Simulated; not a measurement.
# Sb2Cd2Br2S4, HSE06: a self-consistent calculation at fixed positions

Program: an electronic-structure code (development build), plane waves with its own PAW datasets. The cell matches entry 4001492 of the Crystallography Open Database, at 1.017 times its volume per atom.

## Input

Lengths are in Å, energies in eV and positions fractional. Keys for the starting density, mixing and convergence are left out.

```yaml
crystal:
  lattice:
    - [0.0, 3.952796, 0.0]
    - [6.504869, -1.976398, 0.0]
    - [0.188188, 0.0, -9.712747]
  atoms:
    - { symbol: Sb, position: [0.28673, 0.57346, 0.31185] }
    - { symbol: Sb, position: [0.71327, 0.42654, 0.68815] }
    - { symbol: Cd, position: [0.0, 0.0, 0.0] }
    - { symbol: Cd, position: [0.0, 0.0, 0.5] }
    - { symbol: Br, position: [0.36487, 0.72974, 0.92411] }
    - { symbol: Br, position: [0.63513, 0.27026, 0.07589] }
    - { symbol: S, position: [0.35424, 0.70848, 0.54971] }
    - { symbol: S, position: [0.64576, 0.29152, 0.45029] }
    - { symbol: S, position: [0.91539, 0.83078, 0.25877] }
    - { symbol: S, position: [0.08461, 0.16922, 0.74123] }
kpoints:
  mp_grid: { grid: [3, 2, 1], shift: [0, 0, 0] }
magnetization:
  spin_polarized: false
scf:
  occupations: { method: fermi_dirac }
hamiltonian:
  pseudopotentials: { kind: paw }
  xc: hse06
basis:
  ecutwfc: 420
```

## Result

The hybrid ran on the mesh above. Its free energy and density were then corrected to a 5×3×2 mesh, by adding the change that a PBE run showed between the two meshes.

- Free energy: -38679.5171 eV per cell, -3867.9517 eV per atom (its zero depends on the PAW datasets)
- Valence electrons: 108
- k-points at the start of the run: 4
- Spin: not polarised

Electrons near each atom are the smooth valence density's integral over a sphere (radii in Å: Sb 1.40, Cd 1.40, Br 1.40, S 1.32). The spheres may overlap, only waves up to 11 Å⁻¹ are summed, and the values aren't ionic charges.

| Atom | Electrons |
|---|---|
| Sb 1 | 12.86 |
| Sb 2 | 12.86 |
| Cd 3 | 18.57 |
| Cd 4 | 18.62 |
| Br 5 | 6.10 |
| Br 6 | 6.10 |
| S 7 | 5.32 |
| S 8 | 5.32 |
| S 9 | 5.32 |
| S 10 | 5.32 |

Long-wave Fourier components of the smooth valence density, as its integral over the cell times exp(-iG·r), in electrons:

| h k l | d, Å | Re | Im |
|---|---|---|---|
| 0 0 1 | 9.713 | -10.3 | 0.00 |
| 0 1 0 | 6.504 | 13.7 | 0.00 |
| 0 1 1 | 5.453 | 19.6 | 0.00 |
| 0 1 -1 | 5.356 | -1.40 | 0.00 |
| 0 0 2 | 4.856 | 21.2 | 0.00 |
| 0 1 2 | 3.928 | 28.8 | 0.00 |
| 0 1 -2 | 3.856 | 48.2 | 0.00 |
| 1 0 0 | 3.782 | 22.3 | 0.00 |
| 1 -1 0 | 3.782 | 22.3 | 0.00 |
| 1 0 1 | 3.531 | -9.40 | 0.00 |
| 1 -1 -1 | 3.531 | -9.40 | 0.00 |
| 1 0 -1 | 3.518 | 11.0 | 0.00 |
| 1 -1 1 | 3.518 | 11.1 | 0.00 |
| 0 2 0 | 3.252 | 24.8 | 0.00 |

This state isn't known to be the ground state.
